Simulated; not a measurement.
# PdFe3N, PBE: a self-consistent calculation at fixed positions

Program: an electronic-structure code (development build), plane waves with its own PAW datasets. The cell is a known structure type with other elements put in, at an estimated volume. It was generated, and needn't be a real material.

## Input

Lengths are in Å, energies in eV and positions fractional. Keys for the starting density, mixing and convergence are left out.

```yaml
crystal:
  lattice:
    - [3.824035, 0.0, 0.0]
    - [0.0, 3.824035, 0.0]
    - [0.0, 0.0, 3.824035]
  atoms:
    - { symbol: Pd, position: [0.0, 0.0, 0.0] }
    - { symbol: Fe, position: [0.0, 0.5, 0.5] }
    - { symbol: Fe, position: [0.5, 0.0, 0.5] }
    - { symbol: Fe, position: [0.5, 0.5, 0.0] }
    - { symbol: "N", position: [0.5, 0.5, 0.5] }
kpoints:
  mp_grid: { grid: [5, 5, 5], shift: [0.5, 0.5, 0.5] }
magnetization:
  spin_polarized: false
scf:
  occupations: { method: gaussian, width: 0.1386 }
  lower_state_search: "off"
hamiltonian:
  pseudopotentials: { kind: paw }
  xc: pbe
basis:
  ecutwfc: 420
```

## Result

- Free energy: -20797.7041 eV per cell, -4159.5408 eV per atom (its zero depends on the PAW datasets)
- Energy extrapolated to zero smearing: -20797.6579 eV per cell
- Valence electrons: 71
- k-points at the start of the run: 10
- Spin: not polarised

Electrons near each atom are the smooth valence density's integral over a sphere (radii in Å: Pd 1.40, Fe 1.40, N 1.02). The spheres may overlap, only waves up to 11 Å⁻¹ are summed, and the values aren't ionic charges.

| Atom | Electrons |
|---|---|
| Pd 1 | 17.43 |
| Fe 2 | 16.24 |
| Fe 3 | 16.24 |
| Fe 4 | 16.24 |
| N 5 | 5.19 |

Long-wave Fourier components of the smooth valence density, as its integral over the cell times exp(-iG·r), in electrons:

| h k l | d, Å | Re | Im |
|---|---|---|---|
| 0 0 1 | 3.824 | -3.01 | 0.00 |
| 0 1 0 | 3.824 | -3.01 | 0.00 |
| 1 0 0 | 3.824 | -3.01 | 0.00 |
| 0 1 1 | 2.704 | 2.90 | 0.00 |
| 0 1 -1 | 2.704 | 2.90 | 0.00 |
| 1 0 1 | 2.704 | 2.90 | 0.00 |
| 1 0 -1 | 2.704 | 2.90 | 0.00 |
| 1 1 0 | 2.704 | 2.90 | 0.00 |
| 1 -1 0 | 2.704 | 2.90 | 0.00 |
| 1 1 1 | 2.208 | 33.5 | 0.00 |
| 1 1 -1 | 2.208 | 33.5 | 0.00 |
| 1 -1 1 | 2.208 | 33.5 | 0.00 |
| 1 -1 -1 | 2.208 | 33.5 | 0.00 |
| 0 0 2 | 1.912 | 32.8 | 0.00 |

This state isn't known to be the ground state.
